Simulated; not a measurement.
# InAg3, r2SCAN: a self-consistent calculation at fixed positions

Program: an electronic-structure code (development build), plane waves with its own PAW datasets. The cell is a known structure type with other elements put in, then strained and with its atoms displaced. It was generated, and needn't be a real material.

## Input

Lengths are in Å, energies in eV and positions fractional. Keys for the starting density, mixing and convergence are left out.

```yaml
crystal:
  lattice:
    - [0.029146, 3.412536, 3.40812]
    - [3.416214, 0.015517, 3.421749]
    - [3.40708, 3.417032, 0.024651]
  atoms:
    - { symbol: In, position: [0.006586, 0.982858, 0.016217] }
    - { symbol: Ag, position: [0.505762, 0.507363, 0.485953] }
    - { symbol: Ag, position: [0.258998, 0.234675, 0.249356] }
    - { symbol: Ag, position: [0.741489, 0.758326, 0.754455] }
kpoints:
  mp_grid: { grid: [5, 5, 5], shift: [0.5, 0.5, 0.0] }
magnetization:
  spin_polarized: false
scf:
  occupations: { method: fermi_dirac }
  lower_state_search: "off"
hamiltonian:
  pseudopotentials: { kind: paw }
  xc: r2scan
basis:
  ecutwfc: 500
```

## Result

- Free energy: -28423.6892 eV per cell, -7105.9223 eV per atom (its zero depends on the PAW datasets)
- Energy extrapolated to zero smearing: -28423.6683 eV per cell
- Valence electrons: 70
- k-points at the start of the run: 63
- Spin: not polarised

Electrons near each atom are the smooth valence density's integral over a sphere (radii in Å: In 1.40, Ag 1.40). The spheres may overlap, only waves up to 11 Å⁻¹ are summed, and the values aren't ionic charges.

| Atom | Electrons |
|---|---|
| In 1 | 11.42 |
| Ag 2 | 18.01 |
| Ag 3 | 18.04 |
| Ag 4 | 18.04 |

Long-wave Fourier components of the smooth valence density, as its integral over the cell times exp(-iG·r), in electrons:

| h k l | d, Å | Re | Im |
|---|---|---|---|
| 1 1 1 | 3.955 | -6.68 | -0.42 |
| 0 1 0 | 3.931 | -3.45 | 1.72 |
| 0 0 1 | 3.917 | -5.13 | -2.25 |
| 1 0 0 | 3.910 | -7.24 | 0.16 |
| 1 0 1 | 3.407 | -5.45 | -0.11 |
| 1 1 0 | 3.402 | -5.43 | -1.15 |
| 0 1 1 | 3.397 | -5.26 | 0.35 |
| 1 2 1 | 2.417 | 37.3 | 0.65 |
| 1 1 2 | 2.413 | 37.2 | 0.09 |
| 2 1 1 | 2.411 | 37.3 | -0.63 |
| 0 1 -1 | 2.404 | 37.0 | 0.55 |
| 1 -1 0 | 2.398 | 36.9 | -1.27 |
| 1 0 -1 | 2.390 | 36.9 | -0.71 |
| 2 2 1 | 2.061 | -2.81 | 0.85 |

This state isn't known to be the ground state.
